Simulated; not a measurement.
# Zr2B4, a composed functional: a self-consistent calculation at fixed positions

Program: an electronic-structure code (development build), plane waves with its own PAW datasets. The cell is strained, with displaced atoms. It was generated, and needn't be a real material.

## Input

Lengths are in Å, energies in eV and positions fractional. Keys for the starting density, mixing and convergence are left out.

```yaml
crystal:
  lattice:
    - [1.629593, 2.750696, -3.659717]
    - [-1.68475, 2.758384, -0.018772]
    - [1.670627, 2.726072, 3.658991]
  atoms:
    - { symbol: Zr, position: [0.017719, 0.956442, 0.02709] }
    - { symbol: Zr, position: [0.516376, 0.960664, 0.516695] }
    - { symbol: B, position: [0.424067, 0.360994, 0.898691] }
    - { symbol: B, position: [0.902161, 0.356386, 0.409859] }
    - { symbol: B, position: [0.102769, 0.62164, 0.589785] }
    - { symbol: B, position: [0.61838, 0.63181, 0.086849] }
kpoints:
  mp_grid: { grid: [4, 6, 4], shift: [0.0, 0.0, 0.5] }
magnetization:
  spin_polarized: false
scf:
  occupations: { method: fermi_dirac }
  lower_state_search: "off"
hamiltonian:
  pseudopotentials: { kind: paw }
  xc: { exchange: { b88: 0.75, rpw86: 0.25 }, correlation: pbesol }
basis:
  ecutwfc: 420
```

## Result

- Free energy: -9058.7855 eV per cell, -1509.7976 eV per atom (its zero depends on the PAW datasets)
- Energy extrapolated to zero smearing: -9058.7756 eV per cell
- Valence electrons: 36
- k-points at the start of the run: 48
- Spin: not polarised

Electrons near each atom are the smooth valence density's integral over a sphere (radii in Å: Zr 1.40, B 1.15). The spheres may overlap, only waves up to 11 Å⁻¹ are summed, and the values aren't ionic charges.

| Atom | Electrons |
|---|---|
| Zr 1 | 10.20 |
| Zr 2 | 10.22 |
| B 3 | 3.07 |
| B 4 | 3.14 |
| B 5 | 3.07 |
| B 6 | 3.13 |

Long-wave Fourier components of the smooth valence density, as its integral over the cell times exp(-iG·r), in electrons:

| h k l | d, Å | Re | Im |
|---|---|---|---|
| 0 0 1 | 4.496 | -0.15 | -0.40 |
| 1 0 0 | 4.470 | -0.03 | 0.36 |
| 1 0 -1 | 3.659 | 7.46 | 1.19 |
| 1 1 0 | 2.966 | -0.02 | 0.05 |
| 0 1 1 | 2.941 | 0.15 | -0.21 |
| 0 1 0 | 2.866 | 7.22 | 2.75 |
| 1 0 1 | 2.836 | 8.79 | -2.60 |
| 1 1 1 | 2.748 | 8.31 | 0.19 |
| 1 1 -1 | 2.271 | 9.73 | 2.16 |
| 0 0 2 | 2.248 | 8.72 | -2.04 |
| 1 0 -2 | 2.246 | 0.01 | 0.72 |
| 1 -1 -1 | 2.242 | 9.80 | -2.08 |
| 2 0 -1 | 2.236 | 0.01 | -0.15 |
| 2 0 0 | 2.235 | 8.46 | -1.78 |

This state isn't known to be the ground state.
